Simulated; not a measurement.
# OF2, a composed functional: a self-consistent calculation at fixed positions

Program: an electronic-structure code (development build), plane waves with its own PAW datasets. The system is an isolated atom, molecule or cluster in a periodic box.

## Input

Lengths are in Å, energies in eV and positions fractional. Keys for the starting density, mixing and convergence are left out.

```yaml
crystal:
  lattice:
    - [10.582009, 0.0, 0.0]
    - [0.0, 10.582009, 0.0]
    - [0.0, 0.0, 10.582009]
  atoms:
    - { symbol: O, position: [0.5, 0.5, 0.5] }
    - { symbol: F, position: [0.5, 0.5, 0.6102485] }
    - { symbol: F, position: [0.5, 0.5, 0.3897515] }
kpoints:
  mp_grid: { grid: [1, 1, 1], shift: [0, 0, 0] }
magnetization:
  spin_polarized: false
scf:
  occupations: { method: fermi_dirac }
hamiltonian:
  pseudopotentials: { kind: paw }
  xc: { exchange: pbe, correlation: pbe, exx: { coeff: 0.284 } }
basis:
  ecutwfc: 420
```

## Result

- Free energy: -2165.6661 eV per cell, -721.8887 eV per atom (its zero depends on the PAW datasets)
- Valence electrons: 20
- k-points at the start of the run: 1
- Spin: not polarised

Electrons near each atom are the smooth valence density's integral over a sphere (radii in Å: O 0.95, F 0.96). The spheres may overlap, only waves up to 11 Å⁻¹ are summed, and the values aren't ionic charges.

| Atom | Electrons |
|---|---|
| O 1 | 7.14 |
| F 2 | 7.23 |
| F 3 | 7.23 |

Long-wave Fourier components of the smooth valence density, as its integral over the cell times exp(-iG·r), in electrons:

| h k l | d, Å | Re | Im |
|---|---|---|---|
| 0 0 1 | 10.582 | -16.4 | 0.00 |
| 0 1 0 | 10.582 | -19.5 | 0.00 |
| 1 0 0 | 10.582 | -19.5 | 0.00 |
| 0 1 1 | 7.483 | 15.9 | 0.00 |
| 0 1 -1 | 7.483 | 15.9 | 0.00 |
| 1 0 1 | 7.483 | 15.9 | 0.00 |
| 1 0 -1 | 7.483 | 15.9 | 0.00 |
| 1 1 0 | 7.483 | 19.0 | 0.00 |
| 1 -1 0 | 7.483 | 19.0 | 0.00 |
| 1 1 1 | 6.109 | -15.5 | 0.00 |
| 1 1 -1 | 6.109 | -15.5 | 0.00 |
| 1 -1 1 | 6.109 | -15.5 | 0.00 |
| 1 -1 -1 | 6.109 | -15.5 | 0.00 |
| 0 0 2 | 5.291 | 7.67 | 0.00 |

This state isn't known to be the ground state.
